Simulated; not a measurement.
# Ag4Er2In, PBE: a self-consistent calculation at fixed positions

Program: an electronic-structure code (development build), plane waves with its own PAW datasets. The cell is a crystal's, with a point defect. It was generated, and needn't be a real material.

## Input

Lengths are in Å, energies in eV and positions fractional. Keys for the starting density, mixing and convergence are left out.

```yaml
crystal:
  lattice:
    - [-3.348194, 6.780852, 3.221988]
    - [3.363832, -0.038234, 3.314094]
    - [3.294511, 3.34804, 0.031088]
  atoms:
    - { symbol: Ag, position: [0.133503, 0.368557, 0.24215] }
    - { symbol: Ag, position: [0.628089, 0.881772, 0.252152] }
    - { symbol: Ag, position: [0.382739, 0.121375, 0.743057] }
    - { symbol: Ag, position: [0.867759, 0.626719, 0.736615] }
    - { symbol: Er, position: [0.996008, 0.013162, 0.021829] }
    - { symbol: Er, position: [0.508672, 0.490244, 0.04157] }
    - { symbol: In, position: [0.246592, 0.723452, 0.522414] }
kpoints:
  mp_grid: { grid: [3, 5, 5], shift: [0.0, 0.5, 0.0] }
magnetization:
  spin_polarized: false
scf:
  occupations: { method: fermi_dirac }
  lower_state_search: "off"
hamiltonian:
  pseudopotentials: { kind: paw }
  xc: pbe
basis:
  ecutwfc: 420
```

## Result

- Free energy: -60131.9078 eV per cell, -8590.2725 eV per atom (its zero depends on the PAW datasets)
- Energy extrapolated to zero smearing: -60131.3257 eV per cell
- Valence electrons: 133
- k-points at the start of the run: 38
- Spin: not polarised

Electrons near each atom are the smooth valence density's integral over a sphere (radii in Å: Ag 1.40, Er 1.40, In 1.40). The spheres may overlap, only waves up to 11 Å⁻¹ are summed, and the values aren't ionic charges.

| Atom | Electrons |
|---|---|
| Ag 1 | 18.24 |
| Ag 2 | 18.16 |
| Ag 3 | 18.22 |
| Ag 4 | 18.16 |
| Er 5 | 20.15 |
| Er 6 | 20.19 |
| In 7 | 11.63 |

Long-wave Fourier components of the smooth valence density, as its integral over the cell times exp(-iG·r), in electrons:

| h k l | d, Å | Re | Im |
|---|---|---|---|
| 1 0 0 | 7.654 | -1.35 | -9.35 |
| 1 0 1 | 4.032 | 0.80 | 10.8 |
| 0 1 1 | 4.014 | -1.25 | -11.3 |
| 0 1 0 | 4.002 | -0.35 | 6.17 |
| 1 -1 0 | 3.899 | 25.0 | 1.20 |
| 1 1 1 | 3.841 | 25.9 | -7.80 |
| 2 0 0 | 3.827 | 22.0 | -1.41 |
| 0 0 1 | 3.792 | 22.1 | -5.31 |
| 2 0 1 | 3.378 | -15.9 | -8.01 |
| 1 -1 -1 | 3.324 | -15.2 | 9.37 |
| 1 1 0 | 3.275 | -14.9 | 1.63 |
| 2 -1 0 | 3.112 | 4.37 | 12.7 |
| 2 1 1 | 3.048 | 0.88 | 12.1 |
| 1 0 -1 | 2.992 | 0.26 | 6.22 |

This state isn't known to be the ground state.
